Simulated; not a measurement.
# SBi2Te2, r2SCAN: a self-consistent calculation at fixed positions

Program: an electronic-structure code (development build), plane waves with its own PAW datasets. The cell is strained, with displaced atoms. It was generated, and needn't be a real material.

## Input

Lengths are in Å, energies in eV and positions fractional. Keys for the starting density, mixing and convergence are left out.

```yaml
crystal:
  lattice:
    - [0.906212, -4.232189, -7.4e-05]
    - [0.906141, -2.019167, -3.719416]
    - [9.429968, 4.231976, 0.000145]
  atoms:
    - { symbol: S, position: [0.004069, 0.988306, 0.004467] }
    - { symbol: Bi, position: [0.729384, 0.631421, 0.17673] }
    - { symbol: Bi, position: [0.220218, 0.364269, 0.823661] }
    - { symbol: Te, position: [0.58663, 0.182161, 0.359146] }
    - { symbol: Te, position: [0.394604, 0.777399, 0.636108] }
kpoints:
  mp_grid: { grid: [5, 5, 2], shift: [0.5, 0.0, 0.5] }
magnetization:
  spin_polarized: false
scf:
  occupations: { method: fermi_dirac, width: 0.0658 }
  lower_state_search: "off"
hamiltonian:
  pseudopotentials: { kind: paw }
  xc: r2scan
basis:
  ecutwfc: 500
```

## Result

- Free energy: -39718.9907 eV per cell, -7943.7981 eV per atom (its zero depends on the PAW datasets)
- Energy extrapolated to zero smearing: -39718.9906 eV per cell
- Valence electrons: 68
- k-points at the start of the run: 25
- Spin: not polarised

Electrons near each atom are the smooth valence density's integral over a sphere (radii in Å: S 1.32, Bi 1.40, Te 1.40). The spheres may overlap, only waves up to 11 Å⁻¹ are summed, and the values aren't ionic charges.

| Atom | Electrons |
|---|---|
| S 1 | 5.20 |
| Bi 2 | 12.63 |
| Bi 3 | 12.60 |
| Te 4 | 14.05 |
| Te 5 | 14.02 |

Long-wave Fourier components of the smooth valence density, as the integral over the cell of the density times exp(-iG·r), in electrons:

| h k l | d, Å | Re | Im |
|---|---|---|---|
| 0 0 1 | 10.030 | -1.49 | -0.47 |
| 0 0 2 | 5.015 | -13.7 | -0.35 |
| 1 1 0 | 3.720 | -4.28 | -1.09 |
| 1 0 -1 | 3.719 | -10.9 | -2.55 |
| 0 1 0 | 3.719 | -2.74 | 0.89 |
| 1 1 -1 | 3.637 | -11.9 | -2.40 |
| 1 0 0 | 3.637 | -13.8 | -1.06 |
| 0 1 1 | 3.637 | -9.52 | -2.58 |
| 1 1 1 | 3.355 | -1.82 | -0.47 |
| 0 1 -1 | 3.355 | -2.63 | 1.33 |
| 1 0 -2 | 3.355 | 3.44 | -1.76 |
| 0 0 3 | 3.343 | 3.73 | 0.58 |
| 1 1 -2 | 3.182 | 36.2 | 5.82 |
| 1 0 1 | 3.182 | 36.8 | 3.59 |

This state isn't known to be the ground state.
